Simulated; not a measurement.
# Na6Si5Pb, r2SCAN with spin-orbit coupling: a self-consistent calculation at fixed positions

Program: an electronic-structure code (development build), plane waves with its own PAW datasets. The cell is a known structure type with other elements put in, at an estimated volume. It was generated, and needn't be a real material.

## Input

Lengths are in Å, energies in eV and positions fractional. Keys for the starting density, mixing and convergence are left out.

```yaml
crystal:
  lattice:
    - [0.0, 0.0, 5.994894]
    - [4.166154, -4.166154, 2.997447]
    - [4.166154, 4.166154, -2.997447]
  atoms:
    - { symbol: Na, position: [0.283, 0.0, 0.586] }
    - { symbol: Na, position: [0.283, 0.414, 0.0] }
    - { symbol: Na, position: [0.697, 0.0, 0.414] }
    - { symbol: Na, position: [0.697, 0.586, 0.0] }
    - { symbol: Si, position: [0.0, 0.272, 0.272] }
    - { symbol: Si, position: [0.272, 0.728, 0.272] }
    - { symbol: Si, position: [0.0, 0.728, 0.728] }
    - { symbol: Si, position: [0.728, 0.272, 0.728] }
    - { symbol: Si, position: [0.45, 0.0, 0.0] }
    - { symbol: Na, position: [0.75, 0.5, 0.5] }
    - { symbol: Na, position: [0.25, 0.5, 0.5] }
    - { symbol: Pb, position: [0.06, 0.0, 0.0] }
kpoints:
  mp_grid: { grid: [4, 3, 3], shift: [0.5, 0.5, 0.5] }
magnetization:
  noncollinear: true
  spin_orbit: true
scf:
  occupations: { method: fermi_dirac }
hamiltonian:
  pseudopotentials: { kind: paw_fr }
  xc: r2scan
basis:
  ecutwfc: 500
```

## Result

- Free energy: -23994.6425 eV per cell, -1999.5535 eV per atom (its zero depends on the PAW datasets)
- Energy extrapolated to zero smearing: -23994.5650 eV per cell
- Valence electrons: 88
- k-points at the start of the run: 12
- Spin: spinor wavefunctions, with every site's spin moment under 0.01 μB

Electrons near each atom are the smooth valence density's integral over a sphere (radii in Å: Na 1.40, Si 1.40, Pb 1.40). The spheres may overlap, only waves up to 11 Å⁻¹ are summed, and the values aren't ionic charges.

| Atom | Electrons |
|---|---|
| Na 1 | 8.71 |
| Na 2 | 8.71 |
| Na 3 | 8.71 |
| Na 4 | 8.71 |
| Si 5 | 3.51 |
| Si 6 | 3.51 |
| Si 7 | 3.51 |
| Si 8 | 3.51 |
| Si 9 | 3.43 |
| Na 10 | 8.89 |
| Na 11 | 8.89 |
| Pb 12 | 13.01 |

Long-wave Fourier components of the smooth valence density, as its integral over the cell times exp(-iG·r), in electrons:

| h k l | d, Å | Re | Im |
|---|---|---|---|
| 0 0 1 | 5.892 | -1.02 | 0.00 |
| 0 1 0 | 5.892 | -1.02 | 0.00 |
| 1 0 0 | 4.866 | 3.53 | -5.21 |
| 1 0 -1 | 4.866 | 3.53 | -5.21 |
| 1 1 0 | 4.866 | 3.53 | -5.21 |
| 1 1 -1 | 4.866 | 3.53 | -5.22 |
| 0 1 1 | 4.166 | 1.35 | 0.00 |
| 0 1 -1 | 4.166 | 1.36 | 0.00 |
| 1 0 1 | 3.165 | 9.54 | -2.90 |
| 1 0 -2 | 3.165 | 9.51 | -2.91 |
| 1 1 1 | 3.165 | 9.54 | -2.90 |
| 1 1 -2 | 3.165 | 9.52 | -2.91 |
| 1 2 0 | 3.165 | 9.51 | -2.91 |
| 1 2 -1 | 3.165 | 9.52 | -2.91 |

This state isn't known to be the ground state.
